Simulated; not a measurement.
# K2Lu, r2SCAN: a self-consistent calculation at fixed positions

Program: an electronic-structure code (development build), plane waves with its own PAW datasets. The cell is a known structure type with other elements put in, at an estimated volume. It was generated, and needn't be a real material.

## Input

Lengths are in Å, energies in eV and positions fractional. Keys for the starting density, mixing and convergence are left out.

```yaml
crystal:
  lattice:
    - [0.0, 3.633686, 3.633686]
    - [3.633686, 0.0, 3.633686]
    - [3.633686, 3.633686, 0.0]
  atoms:
    - { symbol: K, position: [0.25, 0.25, 0.25] }
    - { symbol: K, position: [0.75, 0.75, 0.75] }
    - { symbol: Lu, position: [0.0, 0.0, 0.0] }
kpoints:
  mp_grid: { grid: [4, 4, 4], shift: [0.0, 0.0, 0.0] }
magnetization:
  spin_polarized: false
scf:
  occupations: { method: tetrahedron }
  lower_state_search: "off"
hamiltonian:
  pseudopotentials: { kind: paw }
  xc: r2scan
basis:
  ecutwfc: 500
```

## Result

- Free energy: -17822.6999 eV per cell, -5940.9000 eV per atom (its zero depends on the PAW datasets)
- Valence electrons: 43
- k-points at the start of the run: 8
- Spin: not polarised

Electrons near each atom are the smooth valence density's integral over a sphere (radii in Å: K 1.40, Lu 1.40). The spheres may overlap, only waves up to 11 Å⁻¹ are summed, and the values aren't ionic charges.

| Atom | Electrons |
|---|---|
| K 1 | 8.02 |
| K 2 | 8.02 |
| Lu 3 | 22.93 |

Long-wave Fourier components of the smooth valence density, as its integral over the cell times exp(-iG·r), in electrons:

| h k l | d, Å | Re | Im |
|---|---|---|---|
| 0 1 0 | 4.196 | 19.9 | 0.00 |
| 1 0 0 | 4.196 | 19.9 | 0.00 |
| 0 0 1 | 4.196 | 19.9 | 0.00 |
| 1 1 1 | 4.196 | 19.9 | 0.00 |
| 1 1 0 | 3.634 | 7.43 | 0.00 |
| 0 1 1 | 3.634 | 7.43 | 0.00 |
| 1 0 1 | 3.634 | 7.43 | 0.00 |
| 1 -1 0 | 2.569 | 24.1 | 0.00 |
| 0 1 -1 | 2.569 | 24.1 | 0.00 |
| 1 0 -1 | 2.569 | 24.1 | 0.00 |
| 1 2 1 | 2.569 | 24.1 | 0.00 |
| 2 1 1 | 2.569 | 24.1 | 0.00 |
| 1 1 2 | 2.569 | 24.1 | 0.00 |
| 1 2 0 | 2.191 | 13.7 | 0.00 |

This state isn't known to be the ground state.
